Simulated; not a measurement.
# Lu2Mn2O6, r2SCAN +U: a self-consistent calculation at fixed positions

Program: an electronic-structure code (development build), plane waves with its own PAW datasets. The cell is a known structure type with other elements put in, then strained and with its atoms displaced. It was generated, and needn't be a real material.

## Input

Lengths are in Å, energies in eV and positions fractional. Keys for the starting density, mixing and convergence are left out.

```yaml
crystal:
  lattice:
    - [2.610145, 4.574325, 0.114019]
    - [-2.762972, 4.66256, 0.048526]
    - [0.109487, -2.99507, 4.933943]
  atoms:
    - { symbol: Lu, position: [0.248794, 0.181821, 0.619278] }
    - { symbol: Lu, position: [0.708596, 0.722852, 0.132719] }
    - { symbol: Mn, position: [0.985676, 0.068283, 0.009758] }
    - { symbol: Mn, position: [0.496936, 0.511861, 0.521656] }
    - { symbol: O, position: [0.139446, 0.417416, 0.327603] }
    - { symbol: O, position: [0.786539, 0.087047, 0.310561] }
    - { symbol: O, position: [0.413836, 0.768701, 0.275223] }
    - { symbol: O, position: [0.284149, 0.906361, 0.79266] }
    - { symbol: O, position: [0.934728, 0.654653, 0.838513] }
    - { symbol: O, position: [0.582526, 0.347043, 0.849202] }
kpoints:
  mp_grid: { grid: [4, 4, 4], shift: [0.0, 0.0, 0.5] }
magnetization:
  spin_polarized: true
scf:
  occupations: { method: methfessel_paxton, width: 0.1849 }
hamiltonian:
  pseudopotentials: { kind: paw }
  xc: r2scan
  hubbard:
    projectors: all-electron-ortho-atomic
    sites: [{ species: Mn, l: d, u_eff: 1.82 }]
basis:
  ecutwfc: 500
```

## Result

- Free energy: -40715.4956 eV per cell, -4071.5496 eV per atom (its zero depends on the PAW datasets)
- Energy extrapolated to zero smearing: -40715.4960 eV per cell
- Valence electrons: 116
- k-points at the start of the run: 32
- Spin: collinear
- Total spin moment of the cell: about 8.0 μB

Electrons near each atom are the smooth valence density's integral over a sphere (radii in Å: Lu 1.40, Mn 1.40, O 0.95). The spheres may overlap, only waves up to 11 Å⁻¹ are summed, and the values aren't ionic charges. The spin moments are the program's own, from other spheres that don't overlap.

| Atom | Electrons | Spin moment, μB |
|---|---|---|
| Lu 1 | 23.24 | 0.00 |
| Lu 2 | 23.70 | -0.03 |
| Mn 3 | 14.24 | 3.73 |
| Mn 4 | 14.27 | 3.57 |
| O 5 | 5.74 | -0.05 |
| O 6 | 5.74 | -0.07 |
| O 7 | 5.77 | -0.08 |
| O 8 | 5.77 | -0.07 |
| O 9 | 5.62 | -0.21 |
| O 10 | 5.79 | -0.03 |

Long-wave Fourier components of the smooth valence density, as the integral over the cell of the density times exp(-iG·r), in electrons:

| h k l | d, Å | Re | Im |
|---|---|---|---|
| 0 0 1 | 4.985 | 0.96 | -1.34 |
| 0 1 0 | 4.488 | 2.87 | 0.39 |
| 1 0 0 | 4.423 | -5.98 | -1.92 |
| 1 1 -1 | 4.367 | 1.76 | -5.58 |
| 0 1 -1 | 3.993 | -11.4 | 18.1 |
| 1 1 0 | 3.990 | -9.91 | -20.1 |
| 1 0 -1 | 3.837 | -9.12 | 28.5 |
| 1 0 1 | 2.951 | 39.1 | 27.3 |
| 0 1 1 | 2.923 | 30.6 | 23.1 |
| 1 1 -2 | 2.856 | 35.0 | -28.1 |
| 1 2 -1 | 2.709 | 33.4 | -5.31 |
| 1 -1 0 | 2.685 | 40.6 | 0.70 |
| 2 1 -1 | 2.631 | 36.8 | -6.49 |
| 1 1 1 | 2.551 | 1.78 | 0.10 |

This state isn't known to be the ground state.
